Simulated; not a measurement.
# Li2Os4F8, PBEsol: a self-consistent calculation at fixed positions

Program: an electronic-structure code (development build), plane waves with its own PAW datasets. The cell is a known structure type with other elements put in, at an estimated volume. It was generated, and needn't be a real material.

## Input

Lengths are in Å, energies in eV and positions fractional. Keys for the starting density, mixing and convergence are left out.

```yaml
crystal:
  lattice:
    - [0.0, 4.3776334, 4.3776334]
    - [4.3776334, 0.0, 4.3776334]
    - [4.3776334, 4.3776334, 0.0]
  atoms:
    - { symbol: Li, position: [0.125, 0.125, 0.125] }
    - { symbol: Li, position: [0.875, 0.875, 0.875] }
    - { symbol: Os, position: [0.5, 0.5, 0.5] }
    - { symbol: Os, position: [0.0, 0.5, 0.5] }
    - { symbol: Os, position: [0.5, 0.5, 0.0] }
    - { symbol: Os, position: [0.5, 0.0, 0.5] }
    - { symbol: F, position: [0.263, 0.263, 0.263] }
    - { symbol: F, position: [0.289, 0.737, 0.737] }
    - { symbol: F, position: [0.263, 0.263, 0.711] }
    - { symbol: F, position: [0.737, 0.289, 0.737] }
    - { symbol: F, position: [0.711, 0.263, 0.263] }
    - { symbol: F, position: [0.737, 0.737, 0.737] }
    - { symbol: F, position: [0.263, 0.711, 0.263] }
    - { symbol: F, position: [0.737, 0.737, 0.289] }
kpoints:
  mp_grid: { grid: [4, 4, 4], shift: [0.0, 0.0, 0.0] }
magnetization:
  spin_polarized: false
scf:
  occupations: { method: fermi_dirac }
  lower_state_search: "off"
hamiltonian:
  pseudopotentials: { kind: paw }
  xc: pbesol
basis:
  ecutwfc: 420
```

## Result

- Free energy: -51792.0091 eV per cell, -3699.4292 eV per atom (its zero depends on the PAW datasets)
- Energy extrapolated to zero smearing: -51791.9181 eV per cell
- Valence electrons: 126
- k-points at the start of the run: 8
- Spin: not polarised

Electrons near each atom are the smooth valence density's integral over a sphere (radii in Å: Li 1.40, Os 1.40, F 0.96). The spheres may overlap, only waves up to 11 Å⁻¹ are summed, and the values aren't ionic charges.

| Atom | Electrons |
|---|---|
| Li 1 | 2.81 |
| Li 2 | 2.81 |
| Os 3 | 15.12 |
| Os 4 | 15.12 |
| Os 5 | 15.12 |
| Os 6 | 15.12 |
| F 7 | 6.77 |
| F 8 | 6.77 |
| F 9 | 6.77 |
| F 10 | 6.77 |
| F 11 | 6.77 |
| F 12 | 6.77 |
| F 13 | 6.77 |
| F 14 | 6.77 |

Long-wave Fourier components of the smooth valence density, as its integral over the cell times exp(-iG·r), in electrons:

| h k l | d, Å | Re | Im |
|---|---|---|---|
| 0 0 1 | 5.055 | -28.6 | 0.00 |
| 0 1 0 | 5.055 | -28.6 | 0.00 |
| 1 0 0 | 5.055 | -28.6 | 0.00 |
| 1 1 1 | 5.055 | 28.6 | 0.00 |
| 1 2 1 | 3.095 | -4.67 | 0.00 |
| 2 1 1 | 3.095 | -4.67 | 0.00 |
| 0 1 -1 | 3.095 | 4.67 | 0.00 |
| 1 0 -1 | 3.095 | 4.67 | 0.00 |
| 1 1 2 | 3.095 | -4.67 | 0.00 |
| 1 -1 0 | 3.095 | 4.67 | 0.00 |
| 0 1 2 | 2.640 | -16.6 | 0.00 |
| 0 2 1 | 2.640 | -16.6 | 0.00 |
| 1 0 2 | 2.640 | -16.6 | 0.00 |
| 1 1 -1 | 2.640 | 16.6 | 0.00 |

This state isn't known to be the ground state.
